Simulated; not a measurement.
# Zn4Pr4, r2SCAN: a self-consistent calculation at fixed positions

Program: an electronic-structure code (development build), plane waves with its own PAW datasets. The cell is disordered. It was generated, and needn't be a real material.

## Input

Lengths are in Å, energies in eV and positions fractional. Keys for the starting density, mixing and convergence are left out.

```yaml
crystal:
  lattice:
    - [5.811748, -0.021978, 0.497233]
    - [0.118271, 6.178217, 1.024323]
    - [-1.005633, 1.555216, 6.508742]
  atoms:
    - { symbol: Zn, position: [0.473127, 0.366365, 0.785374] }
    - { symbol: Zn, position: [0.054977, 0.130191, 0.736512] }
    - { symbol: Zn, position: [0.209347, 0.374431, 0.379081] }
    - { symbol: Zn, position: [0.028847, 0.044324, 0.131713] }
    - { symbol: Pr, position: [0.515819, 0.863806, 0.850019] }
    - { symbol: Pr, position: [0.528254, 0.078385, 0.25581] }
    - { symbol: Pr, position: [0.021587, 0.567027, 0.837433] }
    - { symbol: Pr, position: [0.725414, 0.519433, 0.390627] }
kpoints:
  mp_grid: { grid: [3, 3, 3], shift: [0.5, 0.0, 0.5] }
magnetization:
  spin_polarized: false
scf:
  occupations: { method: fermi_dirac }
  lower_state_search: standard
hamiltonian:
  pseudopotentials: { kind: paw }
  xc: r2scan
basis:
  ecutwfc: 500
```

## Result

- Free energy: -41090.7248 eV per cell, -5136.3406 eV per atom (its zero depends on the PAW datasets)
- Energy extrapolated to zero smearing: -41090.0607 eV per cell
- Valence electrons: 100
- k-points at the start of the run: 14
- Spin: not polarised

Electrons near each atom are the smooth valence density's integral over a sphere (radii in Å: Zn 1.40, Pr 1.40). The spheres may overlap, only waves up to 11 Å⁻¹ are summed, and the values aren't ionic charges.

| Atom | Electrons |
|---|---|
| Zn 1 | 11.24 |
| Zn 2 | 11.27 |
| Zn 3 | 11.16 |
| Zn 4 | 11.12 |
| Pr 5 | 10.41 |
| Pr 6 | 10.43 |
| Pr 7 | 10.38 |
| Pr 8 | 10.46 |

Long-wave Fourier components of the smooth valence density, as its integral over the cell times exp(-iG·r), in electrons:

| h k l | d, Å | Re | Im |
|---|---|---|---|
| 0 0 1 | 6.234 | 4.08 | 6.25 |
| 1 0 0 | 5.810 | 1.36 | -6.51 |
| 0 1 0 | 5.781 | -0.76 | -18.4 |
| 0 1 1 | 5.396 | 11.4 | 1.14 |
| 1 0 -1 | 4.441 | -1.50 | -1.09 |
| 1 1 0 | 4.225 | -9.30 | -4.46 |
| 1 0 1 | 4.082 | 6.06 | -0.77 |
| 1 -1 -1 | 3.990 | -1.56 | -0.28 |
| 1 -1 0 | 3.982 | 13.8 | 1.99 |
| 1 1 1 | 3.919 | 7.84 | 4.90 |
| 0 1 -1 | 3.604 | 15.7 | 11.3 |
| 0 1 2 | 3.329 | -8.83 | -12.7 |
| 1 1 -1 | 3.188 | 4.59 | -3.94 |
| 0 2 1 | 3.119 | -1.92 | -15.2 |

This state isn't known to be the ground state.
